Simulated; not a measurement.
# PrO2, PBEsol +U: a self-consistent calculation at fixed positions

Program: an electronic-structure code (development build), plane waves with its own PAW datasets. The cell is a known structure type with other elements put in, at an estimated volume. It was generated, and needn't be a real material.

## Input

Lengths are in Å, energies in eV and positions fractional. Keys for the starting density, mixing and convergence are left out.

```yaml
crystal:
  lattice:
    - [0.0, 2.6843247, 2.6843247]
    - [2.6843247, 0.0, 2.6843247]
    - [2.6843247, 2.6843247, 0.0]
  atoms:
    - { symbol: Pr, position: [0.0, 0.0, 0.0], spin: 1.0 }
    - { symbol: O, position: [0.25, 0.25, 0.25] }
    - { symbol: O, position: [0.75, 0.75, 0.75] }
kpoints:
  mp_grid: { grid: [6, 6, 6], shift: [0.0, 0.0, 0.0] }
magnetization:
  spin_polarized: true
scf:
  occupations: { method: fermi_dirac, width: 0.0128 }
hamiltonian:
  pseudopotentials: { kind: paw }
  xc: pbesol
  hubbard:
    projectors: all-electron-ortho-atomic
    sites: [{ species: Pr, l: f, u_eff: 3.52 }]
basis:
  ecutwfc: 420
```

## Result

- Free energy: -7966.4111 eV per cell, -2655.4704 eV per atom (its zero depends on the PAW datasets)
- Energy extrapolated to zero smearing: -7966.4111 eV per cell
- Valence electrons: 25
- k-points at the start of the run: 112 (the crystal's symmetry wasn't imposed)
- Spin: collinear
- Total spin moment of the cell: about 1.0 μB

Electrons near each atom are the smooth valence density's integral over a sphere (radii in Å: Pr 1.40, O 0.95). The spheres may overlap, only waves up to 11 Å⁻¹ are summed, and the values aren't ionic charges. The spin moments are the program's own, from other spheres that don't overlap.

| Atom | Electrons | Spin moment, μB |
|---|---|---|
| Pr 1 | 10.53 | 1.06 |
| O 2 | 5.68 | -0.06 |
| O 3 | 5.68 | -0.06 |

Eigenvalues of the Hubbard occupation matrices (spin up; spin down):

- Pr 1 4f: 0.04 0.04 0.07 0.07 0.08 0.17 1.00; 0.02 0.03 0.03 0.05 0.05 0.05 0.13

Long-wave Fourier components of the smooth valence density, as its integral over the cell times exp(-iG·r), in electrons:

| h k l | d, Å | Re | Im |
|---|---|---|---|
| 0 0 1 | 3.100 | 5.78 | 0.00 |
| 0 1 0 | 3.100 | 5.78 | 0.00 |
| 1 0 0 | 3.100 | 5.78 | 0.00 |
| 1 1 1 | 3.100 | 5.78 | 0.00 |
| 0 1 1 | 2.684 | -3.76 | 0.00 |
| 1 0 1 | 2.684 | -3.78 | 0.00 |
| 1 1 0 | 2.684 | -3.76 | 0.00 |
| 0 1 -1 | 1.898 | 7.48 | 0.00 |
| 1 0 -1 | 1.898 | 7.44 | 0.00 |
| 1 1 2 | 1.898 | 7.48 | 0.00 |
| 1 2 1 | 1.898 | 7.44 | 0.00 |
| 1 -1 0 | 1.898 | 7.48 | 0.00 |
| 2 1 1 | 1.898 | 7.48 | 0.00 |
| 0 1 2 | 1.619 | 0.83 | 0.00 |

This state isn't known to be the ground state. An open f shell has many self-consistent states, and a run often ends in a higher one.
